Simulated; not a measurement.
# CrCs3O, a composed functional: a self-consistent calculation at fixed positions

Program: an electronic-structure code (development build), plane waves with its own PAW datasets. The cell is a known structure type with other elements put in, at an estimated volume. It was generated, and needn't be a real material.

## Input

Lengths are in Å, energies in eV and positions fractional. Keys for the starting density, mixing and convergence are left out.

```yaml
crystal:
  lattice:
    - [5.43734279, 0.0, 0.0]
    - [0.0, 5.43734279, 0.0]
    - [0.0, 0.0, 5.43734279]
  atoms:
    - { symbol: Cr, position: [0.5, 0.5, 0.5], spin: 3.0 }
    - { symbol: Cs, position: [0.5, 0.0, 0.0] }
    - { symbol: Cs, position: [0.0, 0.5, 0.0] }
    - { symbol: Cs, position: [0.0, 0.0, 0.5] }
    - { symbol: O, position: [0.0, 0.0, 0.0] }
kpoints:
  mp_grid: { grid: [2, 2, 2], shift: [0, 0, 0] }
magnetization:
  spin_polarized: true
scf:
  occupations: { method: fermi_dirac }
hamiltonian:
  pseudopotentials: { kind: paw }
  xc:
    exchange: pbe
    correlation: pbe
    exx: { coeff: 0.15, omega: 0.104 }
basis:
  ecutwfc: 420
```

## Result

The hybrid ran on the mesh above. Its free energy and density were then corrected to a 4×4×4 mesh, by adding the change that a PBE run showed between the two meshes.

- Free energy: -20962.6934 eV per cell, -4192.5387 eV per atom (its zero depends on the PAW datasets)
- Valence electrons: 47
- Spin: collinear
- Total spin moment of the cell: about 5.2 μB

Electrons near each atom are the smooth valence density's integral over a sphere (radii in Å: Cr 1.40, Cs 1.40, O 0.95). The spheres may overlap, only waves up to 11 Å⁻¹ are summed, and the values aren't ionic charges. The spin moments are the program's own, from other spheres that don't overlap.

| Atom | Electrons | Spin moment, μB |
|---|---|---|
| Cr 1 | 12.89 | 4.87 |
| Cs 2 | 6.75 | 0.02 |
| Cs 3 | 6.75 | 0.02 |
| Cs 4 | 6.74 | 0.04 |
| O 5 | 5.63 | 0.24 |

Long-wave Fourier components of the smooth valence density, as its integral over the cell times exp(-iG·r), in electrons:

| h k l | d, Å | Re | Im |
|---|---|---|---|
| 0 0 1 | 5.437 | -0.08 | 0.00 |
| 0 1 0 | 5.437 | -0.12 | 0.00 |
| 1 0 0 | 5.437 | -0.12 | 0.00 |
| 0 1 1 | 3.845 | 11.8 | 0.00 |
| 0 1 -1 | 3.845 | 11.8 | 0.00 |
| 1 0 1 | 3.845 | 11.8 | 0.00 |
| 1 0 -1 | 3.845 | 11.8 | 0.00 |
| 1 1 0 | 3.845 | 11.7 | 0.00 |
| 1 -1 0 | 3.845 | 11.7 | 0.00 |
| 1 1 1 | 3.139 | -14.8 | 0.00 |
| 1 1 -1 | 3.139 | -14.8 | 0.00 |
| 1 -1 1 | 3.139 | -14.8 | 0.00 |
| 1 -1 -1 | 3.139 | -14.8 | 0.00 |
| 0 0 2 | 2.719 | 20.3 | 0.00 |

This state isn't known to be the ground state.
